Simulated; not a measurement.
# Rh2P2Ag2, PBE: a self-consistent calculation at fixed positions

Program: an electronic-structure code (development build), plane waves with its own PAW datasets. The cell is a known structure type with other elements put in, at an estimated volume. It was generated, and needn't be a real material.

## Input

Lengths are in Å, energies in eV and positions fractional. Keys for the starting density, mixing and convergence are left out.

```yaml
crystal:
  lattice:
    - [1.961082, 3.396693, 0.0]
    - [-1.961082, 3.396693, 0.0]
    - [0.0, 0.0, 7.701258]
  atoms:
    - { symbol: Rh, position: [0.0, 0.0, 0.0] }
    - { symbol: Rh, position: [0.0, 0.0, 0.5] }
    - { symbol: P, position: [0.3333, 0.3334, 0.25] }
    - { symbol: P, position: [0.6666, 0.6667, 0.75] }
    - { symbol: Ag, position: [0.3333, 0.3334, 0.75] }
    - { symbol: Ag, position: [0.6666, 0.6667, 0.25] }
kpoints:
  mp_grid: { grid: [5, 5, 3], shift: [0.0, 0.0, 0.0] }
magnetization:
  spin_polarized: false
scf:
  occupations: { method: fermi_dirac }
  lower_state_search: "off"
hamiltonian:
  pseudopotentials: { kind: paw }
  xc: pbe
basis:
  ecutwfc: 420
```

## Result

- Free energy: -29494.5198 eV per cell, -4915.7533 eV per atom (its zero depends on the PAW datasets)
- Energy extrapolated to zero smearing: -29494.4304 eV per cell
- Valence electrons: 82
- k-points at the start of the run: 18
- Spin: not polarised

Electrons near each atom are the smooth valence density's integral over a sphere (radii in Å: Rh 1.40, P 1.39, Ag 1.40). The spheres may overlap, only waves up to 11 Å⁻¹ are summed, and the values aren't ionic charges.

| Atom | Electrons |
|---|---|
| Rh 1 | 15.89 |
| Rh 2 | 15.89 |
| P 3 | 4.83 |
| P 4 | 4.83 |
| Ag 5 | 18.54 |
| Ag 6 | 18.54 |

Long-wave Fourier components of the smooth valence density, as its integral over the cell times exp(-iG·r), in electrons:

| h k l | d, Å | Re | Im |
|---|---|---|---|
| 0 0 2 | 3.851 | -8.91 | 0.00 |
| 1 0 0 | 3.397 | 7.67 | -0.01 |
| 0 1 0 | 3.397 | 7.67 | 0.01 |
| 1 1 0 | 3.397 | 7.67 | 0.00 |
| 1 0 1 | 3.108 | 19.1 | 0.01 |
| 1 0 -1 | 3.108 | -19.1 | -0.01 |
| 0 1 1 | 3.108 | 19.1 | -0.01 |
| 0 1 -1 | 3.108 | -19.1 | 0.01 |
| 1 1 1 | 3.108 | -19.1 | 0.00 |
| 1 1 -1 | 3.108 | 19.1 | 0.00 |
| 1 0 2 | 2.547 | 30.3 | 0.00 |
| 1 0 -2 | 2.547 | 30.3 | 0.00 |
| 0 1 2 | 2.547 | 30.3 | 0.00 |
| 0 1 -2 | 2.547 | 30.3 | 0.00 |

This state isn't known to be the ground state.
